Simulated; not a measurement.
# Pd3Sc, a composed functional: a self-consistent calculation at fixed positions

Program: an electronic-structure code (development build), plane waves with its own PAW datasets. The cell is strained, with displaced atoms. It was generated, and needn't be a real material.

## Input

Lengths are in Å, energies in eV and positions fractional. Keys for the starting density, mixing and convergence are left out.

```yaml
crystal:
  lattice:
    - [3.999264, -0.00903, 0.02568]
    - [-0.00903, 4.07122, 0.064348]
    - [0.02568, 0.064348, 4.082503]
  atoms:
    - { symbol: Pd, position: [0.023509, 0.533948, 0.517097] }
    - { symbol: Pd, position: [0.480851, 0.959249, 0.503949] }
    - { symbol: Pd, position: [0.537085, 0.500961, 0.973162] }
    - { symbol: Sc, position: [0.977104, 0.984951, 0.024715] }
kpoints:
  mp_grid: { grid: [5, 5, 5], shift: [0.0, 0.5, 0.0] }
magnetization:
  spin_polarized: false
scf:
  occupations: { method: fermi_dirac }
  lower_state_search: "off"
hamiltonian:
  pseudopotentials: { kind: paw }
  xc: { exchange: rpbe, correlation: lyp }
basis:
  ecutwfc: 420
```

## Result

- Free energy: -23076.7420 eV per cell, -5769.1855 eV per atom (its zero depends on the PAW datasets)
- Energy extrapolated to zero smearing: -23076.7104 eV per cell
- Valence electrons: 65
- k-points at the start of the run: 63
- Spin: not polarised

Electrons near each atom are the smooth valence density's integral over a sphere (radii in Å: Pd 1.40, Sc 1.40). The spheres may overlap, only waves up to 11 Å⁻¹ are summed, and the values aren't ionic charges.

| Atom | Electrons |
|---|---|
| Pd 1 | 17.42 |
| Pd 2 | 17.42 |
| Pd 3 | 17.38 |
| Sc 4 | 9.64 |

Long-wave Fourier components of the smooth valence density, as its integral over the cell times exp(-iG·r), in electrons:

| h k l | d, Å | Re | Im |
|---|---|---|---|
| 0 0 1 | 4.081 | -6.50 | 3.00 |
| 0 1 0 | 4.070 | -6.46 | 7.40 |
| 1 0 0 | 3.999 | -6.01 | 0.64 |
| 0 1 1 | 2.928 | -5.42 | -8.45 |
| 1 0 1 | 2.875 | -4.87 | 4.61 |
| 1 -1 0 | 2.859 | -5.35 | -1.49 |
| 1 1 0 | 2.846 | -4.16 | -1.36 |
| 1 0 -1 | 2.838 | -4.64 | 8.21 |
| 0 1 -1 | 2.837 | -4.81 | -0.83 |
| 1 1 1 | 2.369 | 31.2 | -1.24 |
| 1 -1 -1 | 2.356 | 31.6 | -1.96 |
| 1 -1 1 | 2.327 | 32.0 | -2.87 |
| 1 1 -1 | 2.301 | 29.6 | -0.46 |
| 0 0 2 | 2.040 | 26.3 | -0.75 |

This state isn't known to be the ground state.
